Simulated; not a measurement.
# AuPbTb, r2SCAN: a self-consistent calculation at fixed positions

Program: an electronic-structure code (development build), plane waves with its own PAW datasets. The cell is strained, with displaced atoms. It was generated, and needn't be a real material.

## Input

Lengths are in Å, energies in eV and positions fractional. Keys for the starting density, mixing and convergence are left out.

```yaml
crystal:
  lattice:
    - [0.092461, 3.602926, 3.424439]
    - [3.426301, 0.210978, 3.305921]
    - [3.4437, 3.501809, 0.193578]
  atoms:
    - { symbol: Au, position: [0.251077, 0.24882, 0.201142], spin: 0.0 }
    - { symbol: Pb, position: [0.043881, 0.954258, 0.922958], spin: 0.0 }
    - { symbol: Tb, position: [0.4834, 0.526311, 0.537783], spin: 6.0 }
kpoints:
  mp_grid: { grid: [5, 5, 5], shift: [0.5, 0.0, 0.0] }
magnetization:
  spin_polarized: true
scf:
  occupations: { method: fermi_dirac }
hamiltonian:
  pseudopotentials: { kind: paw }
  xc: r2scan
basis:
  ecutwfc: 500
```

## Result

- Free energy: -35041.7468 eV per cell, -11680.5823 eV per atom (its zero depends on the PAW datasets)
- Energy extrapolated to zero smearing: -35041.7346 eV per cell
- Valence electrons: 52
- k-points at the start of the run: 63
- Spin: collinear
- Total spin moment of the cell: about 6.0 μB

Electrons near each atom are the smooth valence density's integral over a sphere (radii in Å: Au 1.40, Pb 1.40, Tb 1.40). The spheres may overlap, only waves up to 11 Å⁻¹ are summed, and the values aren't ionic charges. The spin moments are the program's own, from other spheres that don't overlap.

| Atom | Electrons | Spin moment, μB |
|---|---|---|
| Au 1 | 18.21 | -0.02 |
| Pb 2 | 12.30 | -0.02 |
| Tb 3 | 16.95 | 5.92 |

Long-wave Fourier components of the smooth valence density, as its integral over the cell times exp(-iG·r), in electrons:

| h k l | d, Å | Re | Im |
|---|---|---|---|
| 1 1 1 | 4.076 | -9.22 | 22.6 |
| 1 0 0 | 3.933 | -4.61 | -18.3 |
| 0 0 1 | 3.772 | -0.57 | -5.79 |
| 0 1 0 | 3.751 | -4.21 | -9.05 |
| 1 0 1 | 3.434 | 8.45 | -3.80 |
| 0 1 1 | 3.387 | 5.24 | -3.11 |
| 1 1 0 | 3.257 | 7.78 | -0.67 |
| 2 1 1 | 2.481 | 24.6 | 2.24 |
| 1 1 2 | 2.449 | 19.2 | 5.39 |
| 1 -1 0 | 2.375 | 22.7 | -0.63 |
| 1 2 1 | 2.372 | 20.9 | 2.56 |
| 1 0 -1 | 2.324 | 20.8 | -3.40 |
| 0 1 -1 | 2.261 | 21.9 | -2.90 |
| 2 1 2 | 2.137 | 0.48 | 0.29 |

This state isn't known to be the ground state. An open f shell has many self-consistent states, and a run often ends in a higher one.
